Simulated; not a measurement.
# BaTiO3, a composed functional: a self-consistent calculation at fixed positions

Program: an electronic-structure code (development build), plane waves with its own PAW datasets. The cell matches entry 1542140 of the Crystallography Open Database, at 1.065 times its volume per atom.

## Input

Lengths are in Å, energies in eV and positions fractional. Keys for the starting density, mixing and convergence are left out.

```yaml
crystal:
  lattice:
    - [4.080334, 0.0, 0.0]
    - [0.0, 4.080334, 0.0]
    - [0.0, 0.0, 4.080334]
  atoms:
    - { symbol: Ba, position: [0.0, 0.0, 0.0] }
    - { symbol: Ti, position: [0.5, 0.5, 0.5], spin: 1.0 }
    - { symbol: O, position: [0.5, 0.5, 0.0] }
    - { symbol: O, position: [0.0, 0.5, 0.5] }
    - { symbol: O, position: [0.5, 0.0, 0.5] }
kpoints:
  mp_grid: { grid: [3, 3, 3], shift: [0, 0, 0] }
magnetization:
  spin_polarized: true
scf:
  occupations: { method: cold, width: 0.0154 }
hamiltonian:
  pseudopotentials: { kind: paw }
  xc:
    exchange: pbe
    correlation: pbe
    exx: { coeff: 0.44, omega: 0.307 }
basis:
  ecutwfc: 420
```

## Result

The hybrid ran on the mesh above. Its free energy and density were then corrected to a 5×5×5 mesh, by adding the change that a PBE run showed between the two meshes.

- Free energy: -10166.2648 eV per cell, -2033.2530 eV per atom (its zero depends on the PAW datasets)
- Valence electrons: 40
- k-points at the start of the run: 4
- Spin: collinear, with every site's spin moment under 0.01 μB

Electrons near each atom are the smooth valence density's integral over a sphere (radii in Å: Ba 1.40, Ti 1.40, O 0.95). The spheres may overlap, only waves up to 11 Å⁻¹ are summed, and the values aren't ionic charges.

| Atom | Electrons |
|---|---|
| Ba 1 | 7.38 |
| Ti 2 | 11.21 |
| O 3 | 5.74 |
| O 4 | 5.74 |
| O 5 | 5.74 |

Long-wave Fourier components of the smooth valence density, as its integral over the cell times exp(-iG·r), in electrons:

| h k l | d, Å | Re | Im |
|---|---|---|---|
| 0 0 1 | 4.080 | -8.45 | 0.00 |
| 0 1 0 | 4.080 | -8.45 | 0.00 |
| 1 0 0 | 4.080 | -8.45 | 0.00 |
| 0 1 1 | 2.885 | 5.49 | 0.00 |
| 0 1 -1 | 2.885 | 5.49 | 0.00 |
| 1 0 1 | 2.885 | 5.49 | 0.00 |
| 1 0 -1 | 2.885 | 5.49 | 0.00 |
| 1 1 0 | 2.885 | 5.49 | 0.00 |
| 1 -1 0 | 2.885 | 5.49 | 0.00 |
| 1 1 1 | 2.356 | 7.46 | 0.00 |
| 1 1 -1 | 2.356 | 7.46 | 0.00 |
| 1 -1 1 | 2.356 | 7.46 | 0.00 |
| 1 -1 -1 | 2.356 | 7.46 | 0.00 |
| 0 0 2 | 2.040 | 15.2 | 0.00 |

This state isn't known to be the ground state.
